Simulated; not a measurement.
# Te2PrNi2, PBEsol: a self-consistent calculation at fixed positions

Program: an electronic-structure code (development build), plane waves with its own PAW datasets. The cell is a known structure type with other elements put in, then strained and with its atoms displaced. It was generated, and needn't be a real material.

## Input

Lengths are in Å, energies in eV and positions fractional. Keys for the starting density, mixing and convergence are left out.

```yaml
crystal:
  lattice:
    - [-0.005947, 4.492281, -0.022478]
    - [4.554392, -0.005947, 0.012185]
    - [2.260405, 2.268656, -5.145664]
  atoms:
    - { symbol: Te, position: [0.350159, 0.385227, 0.251054] }
    - { symbol: Te, position: [0.670026, 0.662884, 0.700556] }
    - { symbol: Pr, position: [0.980103, 0.023315, 0.001443] }
    - { symbol: Ni, position: [0.721279, 0.210348, 0.513971] }
    - { symbol: Ni, position: [0.232019, 0.724176, 0.502515] }
kpoints:
  mp_grid: { grid: [5, 4, 4], shift: [0.0, 0.0, 0.0] }
magnetization:
  spin_polarized: false
scf:
  occupations: { method: fermi_dirac, width: 0.1314 }
  lower_state_search: "off"
hamiltonian:
  pseudopotentials: { kind: paw }
  xc: pbesol
basis:
  ecutwfc: 420
```

## Result

- Free energy: -32256.1158 eV per cell, -6451.2232 eV per atom (its zero depends on the PAW datasets)
- Energy extrapolated to zero smearing: -32255.7163 eV per cell
- Valence electrons: 81
- k-points at the start of the run: 42
- Spin: not polarised

Electrons near each atom are the smooth valence density's integral over a sphere (radii in Å: Te 1.40, Pr 1.40, Ni 1.38). The spheres may overlap, only waves up to 11 Å⁻¹ are summed, and the values aren't ionic charges.

| Atom | Electrons |
|---|---|
| Te 1 | 14.26 |
| Te 2 | 14.43 |
| Pr 3 | 10.36 |
| Ni 4 | 17.80 |
| Ni 5 | 17.83 |

Long-wave Fourier components of the smooth valence density, as its integral over the cell times exp(-iG·r), in electrons:

| h k l | d, Å | Re | Im |
|---|---|---|---|
| 0 0 1 | 5.140 | -27.1 | 0.98 |
| 0 1 0 | 4.172 | -5.69 | 1.37 |
| 0 1 1 | 4.156 | -7.71 | -1.31 |
| 1 0 1 | 4.131 | -9.66 | -0.63 |
| 1 0 0 | 4.101 | -5.64 | 1.64 |
| 1 -1 0 | 3.202 | -2.72 | 5.06 |
| 1 1 1 | 3.194 | -1.28 | -9.81 |
| 0 1 -1 | 2.745 | 16.9 | -5.62 |
| 1 0 2 | 2.738 | 18.7 | 3.73 |
| 1 -1 1 | 2.731 | 30.1 | -1.76 |
| 0 1 2 | 2.731 | 18.5 | 1.36 |
| 1 1 2 | 2.717 | 29.7 | 6.24 |
| 1 0 -1 | 2.712 | 21.8 | -2.35 |
| 1 1 0 | 2.709 | 24.0 | 10.0 |

This state isn't known to be the ground state.
